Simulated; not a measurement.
# Pr4Sn4Mg2, r2SCAN: a self-consistent calculation at fixed positions

Program: an electronic-structure code (development build), plane waves with its own PAW datasets. The cell is a known structure type with other elements put in, then strained and with its atoms displaced. It was generated, and needn't be a real material.

## Input

Lengths are in Å, energies in eV and positions fractional. Keys for the starting density, mixing and convergence are left out.

```yaml
crystal:
  lattice:
    - [7.854944, 0.027238, 0.015574]
    - [0.027238, 7.946877, 0.009645]
    - [0.009173, 0.005681, 4.542458]
  atoms:
    - { symbol: Pr, position: [0.182584, 0.68771, 0.489507] }
    - { symbol: Pr, position: [0.328309, 0.189541, 0.502933] }
    - { symbol: Pr, position: [0.8216, 0.324468, 0.523004] }
    - { symbol: Pr, position: [0.663262, 0.827114, 0.483961] }
    - { symbol: Sn, position: [0.389084, 0.883469, 0.988077] }
    - { symbol: Sn, position: [0.135869, 0.382771, 0.009333] }
    - { symbol: Sn, position: [0.635776, 0.123674, 0.990893] }
    - { symbol: Sn, position: [0.888532, 0.624191, 0.990553] }
    - { symbol: Mg, position: [0.004487, 0.986012, 0.99756] }
    - { symbol: Mg, position: [0.501571, 0.506885, 0.976866] }
kpoints:
  mp_grid: { grid: [3, 3, 4], shift: [0.5, 0.0, 0.5] }
magnetization:
  spin_polarized: false
scf:
  occupations: { method: fermi_dirac, width: 0.0336 }
  lower_state_search: standard
hamiltonian:
  pseudopotentials: { kind: paw }
  xc: r2scan
basis:
  ecutwfc: 500
```

## Result

- Free energy: -55802.3800 eV per cell, -5580.2380 eV per atom (its zero depends on the PAW datasets)
- Energy extrapolated to zero smearing: -55802.2373 eV per cell
- Valence electrons: 128
- k-points at the start of the run: 18
- Spin: not polarised

Electrons near each atom are the smooth valence density's integral over a sphere (radii in Å: Pr 1.40, Sn 1.40, Mg 1.40). The spheres may overlap, only waves up to 11 Å⁻¹ are summed, and the values aren't ionic charges.

| Atom | Electrons |
|---|---|
| Pr 1 | 10.37 |
| Pr 2 | 10.37 |
| Pr 3 | 10.37 |
| Pr 4 | 10.39 |
| Sn 5 | 12.48 |
| Sn 6 | 12.45 |
| Sn 7 | 12.47 |
| Sn 8 | 12.44 |
| Mg 9 | 8.78 |
| Mg 10 | 8.80 |

Long-wave Fourier components of the smooth valence density, as its integral over the cell times exp(-iG·r), in electrons:

| h k l | d, Å | Re | Im |
|---|---|---|---|
| 0 1 0 | 7.947 | 0.09 | 1.08 |
| 1 0 0 | 7.855 | -1.67 | -0.56 |
| 1 1 0 | 5.606 | -13.7 | 2.33 |
| 1 -1 0 | 5.567 | -15.0 | 1.04 |
| 0 0 1 | 4.542 | 25.2 | 2.75 |
| 0 2 0 | 3.973 | -1.92 | 2.44 |
| 0 1 1 | 3.948 | 1.37 | 0.42 |
| 0 1 -1 | 3.939 | -1.29 | 1.74 |
| 1 0 1 | 3.939 | -0.27 | -1.05 |
| 2 0 0 | 3.927 | -0.97 | -0.89 |
| 1 0 -1 | 3.925 | 2.66 | 1.58 |
| 1 2 0 | 3.555 | 8.21 | 0.21 |
| 1 1 1 | 3.537 | 1.81 | 4.02 |
| 1 -2 0 | 3.536 | -7.63 | 0.89 |

This state isn't known to be the ground state.
